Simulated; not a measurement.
# BiCu4, r2SCAN: a self-consistent calculation at fixed positions

Program: an electronic-structure code (development build), plane waves with its own PAW datasets. The system is an isolated atom, molecule or cluster in a periodic box.

## Input

Lengths are in Å, energies in eV and positions fractional. Keys for the starting density, mixing and convergence are left out.

```yaml
crystal:
  lattice:
    - [13.780273, 0.0, 0.0]
    - [0.0, 15.007474, 0.0]
    - [0.0, 0.0, 13.524374]
  atoms:
    - { symbol: Bi, position: [0.3995667, 0.464401392, 0.592872971] }
    - { symbol: Cu, position: [0.505966928, 0.366893083, 0.446775598] }
    - { symbol: Cu, position: [0.472419825, 0.530051905, 0.407127029] }
    - { symbol: Cu, position: [0.496132703, 0.633106917, 0.56205568] }
    - { symbol: Cu, position: [0.6004333, 0.487380936, 0.546247162] }
kpoints:
  mp_grid: { grid: [1, 1, 1], shift: [0.0, 0.0, 0.0] }
magnetization:
  spin_polarized: false
scf:
  occupations: { method: fermi_dirac }
  lower_state_search: "off"
hamiltonian:
  pseudopotentials: { kind: paw }
  xc: r2scan
basis:
  ecutwfc: 500
```

## Result

- Free energy: -38926.4662 eV per cell, -7785.2932 eV per atom (its zero depends on the PAW datasets)
- Energy extrapolated to zero smearing: -38926.3683 eV per cell
- Valence electrons: 91
- k-points at the start of the run: 1
- Spin: not polarised

Electrons near each atom are the smooth valence density's integral over a sphere (radii in Å: Bi 1.40, Cu 1.40). The spheres may overlap, only waves up to 11 Å⁻¹ are summed, and the values aren't ionic charges.

| Atom | Electrons |
|---|---|
| Bi 1 | 12.70 |
| Cu 2 | 18.12 |
| Cu 3 | 18.15 |
| Cu 4 | 18.09 |
| Cu 5 | 18.15 |

Long-wave Fourier components of the smooth valence density, as its integral over the cell times exp(-iG·r), in electrons:

| h k l | d, Å | Re | Im |
|---|---|---|---|
| 0 1 0 | 15.008 | -76.5 | -1.21 |
| 1 0 0 | 13.780 | -82.6 | -0.48 |
| 0 0 1 | 13.524 | -80.5 | 3.99 |
| 1 1 0 | 10.150 | 69.1 | 0.49 |
| 1 -1 0 | 10.150 | 68.2 | -0.10 |
| 0 1 1 | 10.047 | 61.8 | -2.10 |
| 0 1 -1 | 10.047 | 73.0 | 4.81 |
| 1 0 1 | 9.652 | 73.3 | -2.57 |
| 1 0 -1 | 9.652 | 73.1 | 0.36 |
| 1 1 1 | 8.118 | -54.9 | 0.67 |
| 1 1 -1 | 8.118 | -67.3 | 0.77 |
| 1 -1 1 | 8.118 | -65.7 | 4.02 |
| 1 -1 -1 | 8.118 | -54.1 | -0.24 |
| 0 2 0 | 7.504 | 43.2 | 1.98 |

This state isn't known to be the ground state.
